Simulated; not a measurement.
# Pt3Zn, HSE06: a self-consistent calculation at fixed positions

Program: an electronic-structure code (development build), plane waves with its own PAW datasets. The cell is strained, with displaced atoms. It was generated, and needn't be a real material.

## Input

Lengths are in Å, energies in eV and positions fractional. Keys for the starting density, mixing and convergence are left out.

```yaml
crystal:
  lattice:
    - [4.018551, 0.020789, 0.007946]
    - [0.020789, 4.035706, -0.031283]
    - [0.007946, -0.031283, 4.031573]
  atoms:
    - { symbol: Pt, position: [0.992752, 0.467279, 0.513888] }
    - { symbol: Pt, position: [0.521283, 0.997676, 0.505365] }
    - { symbol: Pt, position: [0.497661, 0.48867, 0.975921] }
    - { symbol: Zn, position: [0.015164, 0.014853, 0.019147] }
kpoints:
  mp_grid: { grid: [3, 3, 3], shift: [0, 0, 0] }
magnetization:
  spin_polarized: false
scf:
  occupations: { method: gaussian, width: 0.2356 }
hamiltonian:
  pseudopotentials: { kind: paw }
  xc: hse06
basis:
  ecutwfc: 420
```

## Result

The hybrid ran on the mesh above. Its free energy and density were then corrected to a 5×5×5 mesh, by adding the change that a PBE run showed between the two meshes.

- Free energy: -40895.5432 eV per cell, -10223.8858 eV per atom (its zero depends on the PAW datasets)
- Valence electrons: 66
- k-points at the start of the run: 14
- Spin: not polarised

Electrons near each atom are the smooth valence density's integral over a sphere (radii in Å: Pt 1.40, Zn 1.40). The spheres may overlap, only waves up to 11 Å⁻¹ are summed, and the values aren't ionic charges.

| Atom | Electrons |
|---|---|
| Pt 1 | 16.95 |
| Pt 2 | 16.89 |
| Pt 3 | 16.91 |
| Zn 4 | 11.17 |

Long-wave Fourier components of the smooth valence density, as its integral over the cell times exp(-iG·r), in electrons:

| h k l | d, Å | Re | Im |
|---|---|---|---|
| 0 1 0 | 4.035 | -3.55 | -4.43 |
| 0 0 1 | 4.031 | -3.98 | 2.49 |
| 1 0 0 | 4.018 | -3.74 | 1.29 |
| 0 1 -1 | 2.874 | -2.60 | 3.56 |
| 1 1 0 | 2.862 | -1.96 | -2.01 |
| 1 0 1 | 2.852 | -2.34 | -4.77 |
| 1 0 -1 | 2.840 | -2.00 | -0.79 |
| 1 -1 0 | 2.833 | -1.89 | 2.57 |
| 0 1 1 | 2.830 | -2.11 | -2.60 |
| 1 1 -1 | 2.343 | 31.1 | 0.98 |
| 1 -1 1 | 2.333 | 31.0 | -3.56 |
| 1 1 1 | 2.325 | 30.6 | -0.20 |
| 1 -1 -1 | 2.303 | 30.7 | -2.29 |
| 0 2 0 | 2.018 | 25.2 | 2.48 |

This state isn't known to be the ground state.
